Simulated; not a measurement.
# Zn4Ir3K, PBE with spin-orbit coupling: a self-consistent calculation at fixed positions

Program: an electronic-structure code (development build), plane waves with its own PAW datasets. The cell is a known structure type with other elements put in, then strained and with its atoms displaced. It was generated, and needn't be a real material.

## Input

Lengths are in Å, energies in eV and positions fractional. Keys for the starting density, mixing and convergence are left out.

```yaml
crystal:
  lattice:
    - [3.810063, 0.008478, -0.002047]
    - [0.008478, 3.766513, -0.000174]
    - [-0.004951, -0.000422, 9.249488]
  atoms:
    - { symbol: Zn, position: [0.00695, 0.506018, 0.162189] }
    - { symbol: Zn, position: [0.544907, 0.972965, 0.150359] }
    - { symbol: Zn, position: [0.012155, 0.47981, 0.854443] }
    - { symbol: Zn, position: [0.5075, 0.978511, 0.856421] }
    - { symbol: Ir, position: [0.49946, 0.487566, 0.993695] }
    - { symbol: Ir, position: [0.054697, 0.026885, 0.296346] }
    - { symbol: Ir, position: [0.991377, 0.951677, 0.705551] }
    - { symbol: K, position: [0.5099, 0.485032, 0.487901] }
kpoints:
  mp_grid: { grid: [5, 5, 2], shift: [0.5, 0.5, 0.5] }
magnetization:
  noncollinear: true
  spin_orbit: true
scf:
  occupations: { method: cold, width: 0.0102 }
hamiltonian:
  pseudopotentials: { kind: paw_fr }
  xc: pbe
basis:
  ecutwfc: 420
```

## Result

- Free energy: -50708.6584 eV per cell, -6338.5823 eV per atom (its zero depends on the PAW datasets)
- Energy extrapolated to zero smearing: -50708.6583 eV per cell
- Valence electrons: 108
- k-points at the start of the run: 25
- Spin: spinor wavefunctions, with every site's spin moment under 0.01 μB

Electrons near each atom are the smooth valence density's integral over a sphere (radii in Å: Zn 1.40, Ir 1.40, K 1.40). The spheres may overlap, only waves up to 11 Å⁻¹ are summed, and the values aren't ionic charges.

| Atom | Electrons |
|---|---|
| Zn 1 | 12.29 |
| Zn 2 | 12.23 |
| Zn 3 | 12.41 |
| Zn 4 | 12.40 |
| Ir 5 | 16.63 |
| Ir 6 | 16.23 |
| Ir 7 | 16.09 |
| K 8 | 7.95 |

Long-wave Fourier components of the smooth valence density, as its integral over the cell times exp(-iG·r), in electrons:

| h k l | d, Å | Re | Im |
|---|---|---|---|
| 0 0 1 | 9.249 | 25.6 | -0.92 |
| 0 0 2 | 4.625 | -15.3 | 3.35 |
| 1 0 0 | 3.810 | 5.69 | -1.14 |
| 0 1 0 | 3.767 | 5.22 | 2.11 |
| 1 0 -1 | 3.524 | -10.1 | 1.64 |
| 1 0 1 | 3.522 | -14.7 | 1.66 |
| 0 1 -1 | 3.489 | -7.64 | 0.36 |
| 0 1 1 | 3.488 | -14.9 | 0.45 |
| 0 0 3 | 3.083 | -11.8 | 3.43 |
| 1 0 -2 | 2.942 | -36.3 | 3.62 |
| 1 0 2 | 2.939 | -28.0 | 0.57 |
| 0 1 -2 | 2.921 | -33.1 | -1.39 |
| 0 1 2 | 2.920 | -25.0 | -4.36 |
| 1 1 0 | 2.685 | -1.97 | 0.05 |

This state isn't known to be the ground state.
